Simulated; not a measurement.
# Cs2S4Ag6, RPBE: a self-consistent calculation at fixed positions

Program: an electronic-structure code (development build), plane waves with its own PAW datasets. The cell matches entry 1509993 of the Crystallography Open Database, at 0.977 times its volume per atom.

## Input

Lengths are in Å, energies in eV and positions fractional. Keys for the starting density, mixing and convergence are left out.

```yaml
crystal:
  lattice:
    - [0.0, 4.291729, 0.0]
    - [8.025285, -2.145865, 0.0]
    - [3.481778, 0.0, -8.202541]
  atoms:
    - { symbol: Cs, position: [0.1356, 0.2712, 0.9572] }
    - { symbol: Cs, position: [0.8644, 0.7288, 0.0428] }
    - { symbol: S, position: [0.1924, 0.3848, 0.3167] }
    - { symbol: S, position: [0.8076, 0.6152, 0.6833] }
    - { symbol: Ag, position: [0.5954, 0.1908, 0.3527] }
    - { symbol: Ag, position: [0.4046, 0.8092, 0.6473] }
    - { symbol: Ag, position: [0.6886, 0.3772, 0.5752] }
    - { symbol: Ag, position: [0.3114, 0.6228, 0.4248] }
    - { symbol: Ag, position: [0.0564, 0.1128, 0.6028] }
    - { symbol: Ag, position: [0.9436, 0.8872, 0.3972] }
    - { symbol: S, position: [0.5215, 0.043, 0.7658] }
    - { symbol: S, position: [0.4785, 0.957, 0.2342] }
kpoints:
  mp_grid: { grid: [5, 3, 3], shift: [0.5, 0.5, 0.0] }
magnetization:
  spin_polarized: false
scf:
  occupations: { method: fermi_dirac }
  lower_state_search: "off"
hamiltonian:
  pseudopotentials: { kind: paw }
  xc: rpbe
basis:
  ecutwfc: 420
```

## Result

- Free energy: -60578.4199 eV per cell, -5048.2017 eV per atom (its zero depends on the PAW datasets)
- Energy extrapolated to zero smearing: -60578.4189 eV per cell
- Valence electrons: 156
- k-points at the start of the run: 23
- Spin: not polarised

Electrons near each atom are the smooth valence density's integral over a sphere (radii in Å: Cs 1.40, S 1.32, Ag 1.40). The spheres may overlap, only waves up to 11 Å⁻¹ are summed, and the values aren't ionic charges.

| Atom | Electrons |
|---|---|
| Cs 1 | 6.71 |
| Cs 2 | 6.71 |
| S 3 | 5.32 |
| S 4 | 5.32 |
| Ag 5 | 18.09 |
| Ag 6 | 18.09 |
| Ag 7 | 18.09 |
| Ag 8 | 18.09 |
| Ag 9 | 18.10 |
| Ag 10 | 18.10 |
| S 11 | 5.38 |
| S 12 | 5.38 |

Long-wave Fourier components of the smooth valence density, as its integral over the cell times exp(-iG·r), in electrons:

| h k l | d, Å | Re | Im |
|---|---|---|---|
| 0 0 1 | 8.203 | -70.6 | 0.00 |
| 0 1 0 | 7.387 | 14.7 | 0.00 |
| 0 1 1 | 7.020 | -5.13 | 0.00 |
| 0 1 -1 | 4.658 | -2.53 | 0.00 |
| 0 1 2 | 4.386 | -13.8 | 0.00 |
| 1 0 0 | 4.121 | -6.67 | 0.00 |
| 1 -1 0 | 4.121 | -6.67 | 0.00 |
| 0 0 2 | 4.101 | 12.7 | 0.00 |
| 0 2 1 | 4.004 | -1.32 | 0.00 |
| 1 0 1 | 3.855 | 7.68 | 0.00 |
| 1 -1 -1 | 3.855 | 7.68 | 0.00 |
| 0 2 0 | 3.694 | -17.0 | 0.00 |
| 1 0 -1 | 3.531 | 4.11 | 0.00 |
| 1 -1 1 | 3.531 | 4.11 | 0.00 |

This state isn't known to be the ground state.
